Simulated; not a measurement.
# Na2As4In2K4, RPBE: a self-consistent calculation at fixed positions

Program: an electronic-structure code (development build), plane waves with its own PAW datasets. The cell is a slab in vacuum. It was generated, and needn't be a real material.

## Input

Lengths are in Å, energies in eV and positions fractional. Keys for the starting density, mixing and convergence are left out.

```yaml
crystal:
  lattice:
    - [13.715548, 0.0, 0.0]
    - [-1.664884, -6.575824, 0.0]
    - [0.0, 0.0, 16.716506]
  atoms:
    - { symbol: Na, position: [0.808095, 0.145664, 0.1167] }
    - { symbol: Na, position: [0.808108, 0.657909, 0.120019] }
    - { symbol: As, position: [0.189165, 0.587667, 0.014027] }
    - { symbol: As, position: [0.429937, 0.212372, 0.227549] }
    - { symbol: As, position: [0.610896, 0.808263, 0.110654] }
    - { symbol: As, position: [0.998419, 0.998195, 0.126056] }
    - { symbol: In, position: [0.589111, 0.546391, 0.244451] }
    - { symbol: In, position: [0.5903, 0.048802, 0.245657] }
    - { symbol: K, position: [0.351405, 0.692911, 0.174072] }
    - { symbol: K, position: [0.265796, 0.126245, 0.053461] }
    - { symbol: K, position: [0.036162, 0.516286, 0.188107] }
    - { symbol: K, position: [0.578671, 0.287309, 0.041532] }
kpoints:
  mp_grid: { grid: [2, 3, 1], shift: [0.0, 0.5, 0.0] }
magnetization:
  spin_polarized: false
scf:
  occupations: { method: gaussian, width: 0.0626 }
  lower_state_search: "off"
hamiltonian:
  pseudopotentials: { kind: paw }
  xc: rpbe
basis:
  ecutwfc: 420
```

## Result

- Free energy: -39804.9352 eV per cell, -3317.0779 eV per atom (its zero depends on the PAW datasets)
- Energy extrapolated to zero smearing: -39804.9011 eV per cell
- Valence electrons: 140
- k-points at the start of the run: 4
- Spin: not polarised

Electrons near each atom are the smooth valence density's integral over a sphere (radii in Å: Na 1.40, As 1.40, In 1.40, K 1.40). The spheres may overlap, only waves up to 11 Å⁻¹ are summed, and the values aren't ionic charges.

| Atom | Electrons |
|---|---|
| Na 1 | 8.23 |
| Na 2 | 8.23 |
| As 3 | 13.64 |
| As 4 | 13.88 |
| As 5 | 13.89 |
| As 6 | 13.70 |
| In 7 | 11.34 |
| In 8 | 11.34 |
| K 9 | 7.82 |
| K 10 | 7.80 |
| K 11 | 7.80 |
| K 12 | 7.81 |

Long-wave Fourier components of the smooth valence density, as the integral over the cell of the density times exp(-iG·r), in electrons:

| h k l | d, Å | Re | Im |
|---|---|---|---|
| 0 0 1 | 16.716 | 76.4 | -94.4 |
| 1 0 0 | 13.296 | -24.4 | 6.03 |
| 1 0 1 | 10.406 | 15.8 | 22.4 |
| 1 0 -1 | 10.406 | -11.2 | -27.9 |
| 0 0 2 | 8.358 | -16.8 | -74.5 |
| 1 0 2 | 7.076 | 37.8 | -17.7 |
| 1 0 -2 | 7.076 | 14.1 | -11.5 |
| 2 0 0 | 6.648 | 14.1 | -22.9 |
| 0 1 0 | 6.576 | 4.30 | 2.34 |
| 1 -1 0 | 6.570 | 2.02 | 2.36 |
| 2 0 1 | 6.177 | -16.4 | -36.6 |
| 2 0 -1 | 6.177 | 2.54 | 9.84 |
| 0 1 1 | 6.119 | 0.95 | -0.40 |
| 0 1 -1 | 6.119 | 2.77 | 14.6 |

This state isn't known to be the ground state.
